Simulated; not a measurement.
# Cd2P2S6, PBE: a self-consistent calculation at fixed positions

Program: an electronic-structure code (development build), plane waves with its own PAW datasets. The cell is strained, with displaced atoms. It was generated, and needn't be a real material.

## Input

Lengths are in Å, energies in eV and positions fractional. Keys for the starting density, mixing and convergence are left out.

```yaml
crystal:
  lattice:
    - [3.15618, 5.510081, -0.002203]
    - [-3.114793, 5.486186, -0.00049]
    - [-3.130377, 1.819137, 6.677919]
  atoms:
    - { symbol: Cd, position: [0.351682, 0.310619, 0.016656] }
    - { symbol: Cd, position: [0.665993, 0.656427, 0.005895] }
    - { symbol: P, position: [0.062325, 0.887512, 0.178781] }
    - { symbol: P, position: [0.937813, 0.131064, 0.809627] }
    - { symbol: S, position: [0.795458, 0.121391, 0.25786] }
    - { symbol: S, position: [0.105953, 0.497069, 0.271] }
    - { symbol: S, position: [0.402309, 0.824549, 0.263291] }
    - { symbol: S, position: [0.236618, 0.871146, 0.730269] }
    - { symbol: S, position: [0.914451, 0.485003, 0.723781] }
    - { symbol: S, position: [0.604931, 0.164265, 0.742269] }
kpoints:
  mp_grid: { grid: [4, 4, 3], shift: [0.0, 0.5, 0.5] }
magnetization:
  spin_polarized: false
scf:
  occupations: { method: fermi_dirac }
  lower_state_search: "off"
hamiltonian:
  pseudopotentials: { kind: paw }
  xc: pbe
basis:
  ecutwfc: 420
```

## Result

- Free energy: -23436.1072 eV per cell, -2343.6107 eV per atom (its zero depends on the PAW datasets)
- Energy extrapolated to zero smearing: -23436.1072 eV per cell
- Valence electrons: 86
- k-points at the start of the run: 24
- Spin: not polarised

Electrons near each atom are the smooth valence density's integral over a sphere (radii in Å: Cd 1.40, P 1.39, S 1.32). The spheres may overlap, only waves up to 11 Å⁻¹ are summed, and the values aren't ionic charges.

| Atom | Electrons |
|---|---|
| Cd 1 | 18.56 |
| Cd 2 | 18.55 |
| P 3 | 5.46 |
| P 4 | 5.35 |
| S 5 | 5.58 |
| S 6 | 5.30 |
| S 7 | 5.41 |
| S 8 | 5.34 |
| S 9 | 5.44 |
| S 10 | 5.36 |

Long-wave Fourier components of the smooth valence density, as its integral over the cell times exp(-iG·r), in electrons:

| h k l | d, Å | Re | Im |
|---|---|---|---|
| 0 0 1 | 6.678 | 36.2 | -2.45 |
| 1 1 0 | 5.303 | -8.75 | -1.69 |
| 1 0 0 | 5.271 | -10.7 | 0.52 |
| 0 1 1 | 5.241 | -8.25 | -0.83 |
| 1 1 1 | 4.819 | -8.81 | 0.19 |
| 1 0 -1 | 4.799 | -12.0 | 0.44 |
| 0 1 0 | 4.773 | -9.22 | -2.06 |
| 1 1 -1 | 3.703 | -16.0 | -1.07 |
| 1 0 1 | 3.691 | -18.9 | 2.16 |
| 0 1 2 | 3.682 | -17.2 | 0.79 |
| 0 0 2 | 3.339 | 7.73 | -4.69 |
| 1 1 2 | 3.237 | -15.1 | 1.22 |
| 1 0 -2 | 3.232 | -16.6 | -0.50 |
| 0 1 -1 | 3.224 | -14.2 | -2.26 |

This state isn't known to be the ground state.
